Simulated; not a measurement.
# AgPb2Sr2, a composed functional: a self-consistent calculation at fixed positions

Program: an electronic-structure code (development build), plane waves with its own PAW datasets. The cell is a crystal's, with a point defect. It was generated, and needn't be a real material.

## Input

Lengths are in Å, energies in eV and positions fractional. Keys for the starting density, mixing and convergence are left out.

```yaml
crystal:
  lattice:
    - [4.801556, 0.028858, -0.009418]
    - [-2.375786, 4.194532, 0.064482]
    - [-0.019071, 0.139765, 9.739411]
  atoms:
    - { symbol: Ag, position: [0.33444, 0.673017, 0.757741] }
    - { symbol: Pb, position: [0.320623, 0.642811, 0.251209] }
    - { symbol: Pb, position: [0.655481, 0.303638, 0.735067] }
    - { symbol: Sr, position: [0.977058, 0.007201, 0.020475] }
    - { symbol: Sr, position: [0.983766, 0.99713, 0.498007] }
kpoints:
  mp_grid: { grid: [4, 4, 2], shift: [0.0, 0.5, 0.0] }
magnetization:
  spin_polarized: false
scf:
  occupations: { method: fermi_dirac, width: 0.1104 }
  lower_state_search: "off"
hamiltonian:
  pseudopotentials: { kind: paw }
  xc:
    exchange: { pbe: { weight: 1.0, kappa: 0.931, mu: 0.2357 } }
    correlation: pbesol
basis:
  ecutwfc: 420
```

## Result

- Free energy: -38651.1092 eV per cell, -7730.2218 eV per atom (its zero depends on the PAW datasets)
- Energy extrapolated to zero smearing: -38650.9947 eV per cell
- Valence electrons: 67
- k-points at the start of the run: 16
- Spin: not polarised

Electrons near each atom are the smooth valence density's integral over a sphere (radii in Å: Ag 1.40, Pb 1.40, Sr 1.40). The spheres may overlap, only waves up to 11 Å⁻¹ are summed, and the values aren't ionic charges.

| Atom | Electrons |
|---|---|
| Ag 1 | 18.08 |
| Pb 2 | 12.01 |
| Pb 3 | 12.13 |
| Sr 4 | 7.94 |
| Sr 5 | 7.95 |

Long-wave Fourier components of the smooth valence density, as its integral over the cell times exp(-iG·r), in electrons:

| h k l | d, Å | Re | Im |
|---|---|---|---|
| 0 0 1 | 9.736 | -0.52 | 16.9 |
| 0 0 2 | 4.868 | -23.8 | -1.88 |
| 0 1 0 | 4.207 | -4.08 | 11.8 |
| 1 0 0 | 4.192 | -5.10 | -12.4 |
| 1 -1 0 | 4.149 | -5.94 | 15.6 |
| 0 1 1 | 3.903 | 3.12 | -3.84 |
| 1 0 1 | 3.865 | -3.33 | -10.5 |
| 1 -1 -1 | 3.841 | -3.51 | 11.9 |
| 1 0 -1 | 3.836 | 3.43 | 8.34 |
| 0 1 -1 | 3.823 | -3.07 | 5.90 |
| 1 -1 1 | 3.793 | 3.51 | -8.07 |
| 0 0 3 | 3.245 | 0.11 | -14.9 |
| 0 1 2 | 3.229 | 20.8 | -11.9 |
| 1 0 2 | 3.193 | 26.6 | 12.1 |

This state isn't known to be the ground state.
